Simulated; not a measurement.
# K3Rh3As3, PBEsol: a self-consistent calculation at fixed positions

Program: an electronic-structure code (development build), plane waves with its own PAW datasets. The cell is a known structure type with other elements put in, then strained and with its atoms displaced. It was generated, and needn't be a real material.

## Input

Lengths are in Å, energies in eV and positions fractional. Keys for the starting density, mixing and convergence are left out.

```yaml
crystal:
  lattice:
    - [7.174913, -0.026191, -0.006747]
    - [-3.610139, 6.299336, 0.00885]
    - [-0.003866, 0.003623, 4.138752]
  atoms:
    - { symbol: K, position: [0.597748, 0.010887, 0.511673] }
    - { symbol: K, position: [0.443203, 0.438139, 0.520404] }
    - { symbol: K, position: [0.027024, 0.590206, 0.499416] }
    - { symbol: Rh, position: [0.26954, 0.00348, 0.977754] }
    - { symbol: Rh, position: [0.745247, 0.763535, 0.992019] }
    - { symbol: Rh, position: [0.990803, 0.245083, 0.058149] }
    - { symbol: As, position: [0.974907, 0.977639, 0.490204] }
    - { symbol: As, position: [0.337512, 0.698756, 0.006934] }
    - { symbol: As, position: [0.656932, 0.331255, 0.027314] }
kpoints:
  mp_grid: { grid: [3, 3, 4], shift: [0.0, 0.0, 0.5] }
magnetization:
  spin_polarized: false
scf:
  occupations: { method: fermi_dirac }
  lower_state_search: "off"
hamiltonian:
  pseudopotentials: { kind: paw }
  xc: pbesol
basis:
  ecutwfc: 420
```

## Result

- Free energy: -38001.2394 eV per cell, -4222.3599 eV per atom (its zero depends on the PAW datasets)
- Energy extrapolated to zero smearing: -38001.1165 eV per cell
- Valence electrons: 123
- k-points at the start of the run: 18
- Spin: not polarised

Electrons near each atom are the smooth valence density's integral over a sphere (radii in Å: K 1.40, Rh 1.40, As 1.40). The spheres may overlap, only waves up to 11 Å⁻¹ are summed, and the values aren't ionic charges.

| Atom | Electrons |
|---|---|
| K 1 | 8.08 |
| K 2 | 8.00 |
| K 3 | 8.04 |
| Rh 4 | 16.04 |
| Rh 5 | 16.05 |
| Rh 6 | 15.96 |
| As 7 | 13.96 |
| As 8 | 14.05 |
| As 9 | 13.98 |

Long-wave Fourier components of the smooth valence density, as its integral over the cell times exp(-iG·r), in electrons:

| h k l | d, Å | Re | Im |
|---|---|---|---|
| 0 1 0 | 6.286 | 13.5 | 3.22 |
| 1 -1 0 | 6.251 | 5.72 | 1.15 |
| 1 0 0 | 6.212 | 5.70 | 3.30 |
| 0 0 1 | 4.139 | 31.3 | -4.27 |
| 1 -2 0 | 3.630 | 14.6 | -11.1 |
| 1 1 0 | 3.607 | 15.2 | -10.4 |
| 2 -1 0 | 3.587 | 9.47 | 23.2 |
| 0 1 1 | 3.459 | -7.64 | 1.16 |
| 1 -1 -1 | 3.455 | -12.4 | -2.60 |
| 0 1 -1 | 3.454 | 3.57 | -2.33 |
| 1 -1 1 | 3.447 | -3.73 | 0.24 |
| 1 0 -1 | 3.446 | -11.4 | 3.39 |
| 1 0 1 | 3.443 | -6.25 | -6.41 |
| 0 2 0 | 3.143 | -3.53 | 4.38 |

This state isn't known to be the ground state.
